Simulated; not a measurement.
# Se2HoK, a composed functional: a self-consistent calculation at fixed positions

Program: an electronic-structure code (development build), plane waves with its own PAW datasets. The cell is a known structure type with other elements put in, then strained and with its atoms displaced. It was generated, and needn't be a real material.

## Input

Lengths are in Å, energies in eV and positions fractional. Keys for the starting density, mixing and convergence are left out.

```yaml
crystal:
  lattice:
    - [1.967901, 3.645009, -0.046893]
    - [-2.199482, 3.778712, -0.077853]
    - [-2.06399, 1.168517, 7.92895]
  atoms:
    - { symbol: Se, position: [0.206582, 0.576552, 0.704987] }
    - { symbol: Se, position: [0.75577, 0.478942, 0.298108] }
    - { symbol: Ho, position: [0.494743, 0.012885, 0.506507] }
    - { symbol: K, position: [0.975984, 0.00276, 0.983735] }
kpoints:
  mp_grid: { grid: [5, 5, 3], shift: [0.0, 0.0, 0.5] }
magnetization:
  spin_polarized: false
scf:
  occupations: { method: fermi_dirac }
  lower_state_search: standard
hamiltonian:
  pseudopotentials: { kind: paw }
  xc: { exchange: r2scan, correlation: pbesol }
basis:
  ecutwfc: 500
```

## Result

- Free energy: -23860.9753 eV per cell, -5965.2438 eV per atom (its zero depends on the PAW datasets)
- Energy extrapolated to zero smearing: -23860.7984 eV per cell
- Valence electrons: 62
- k-points at the start of the run: 38
- Spin: not polarised

Electrons near each atom are the smooth valence density's integral over a sphere (radii in Å: Se 1.40, Ho 1.40, K 1.40). The spheres may overlap, only waves up to 11 Å⁻¹ are summed, and the values aren't ionic charges.

| Atom | Electrons |
|---|---|
| Se 1 | 15.15 |
| Se 2 | 15.08 |
| Ho 3 | 18.70 |
| K 4 | 7.83 |

Long-wave Fourier components of the smooth valence density, as its integral over the cell times exp(-iG·r), in electrons:

| h k l | d, Å | Re | Im |
|---|---|---|---|
| 0 0 1 | 7.961 | -20.1 | 1.67 |
| 0 0 2 | 3.981 | 0.35 | 0.39 |
| 1 1 0 | 3.679 | -5.53 | 1.32 |
| 0 1 1 | 3.669 | -9.48 | 2.38 |
| 0 1 0 | 3.589 | -2.16 | 2.73 |
| 1 1 1 | 3.506 | -3.51 | 1.60 |
| 1 0 0 | 3.494 | -5.37 | 0.80 |
| 1 0 -1 | 3.393 | -3.14 | -1.65 |
| 1 1 -1 | 3.196 | 40.0 | -0.89 |
| 0 1 2 | 3.123 | 40.0 | -5.45 |
| 1 0 1 | 3.035 | 38.3 | 3.33 |
| 0 1 -1 | 2.981 | 3.73 | -2.07 |
| 1 1 2 | 2.882 | 0.52 | 2.62 |
| 1 0 -2 | 2.848 | 0.60 | -0.52 |

This state isn't known to be the ground state.
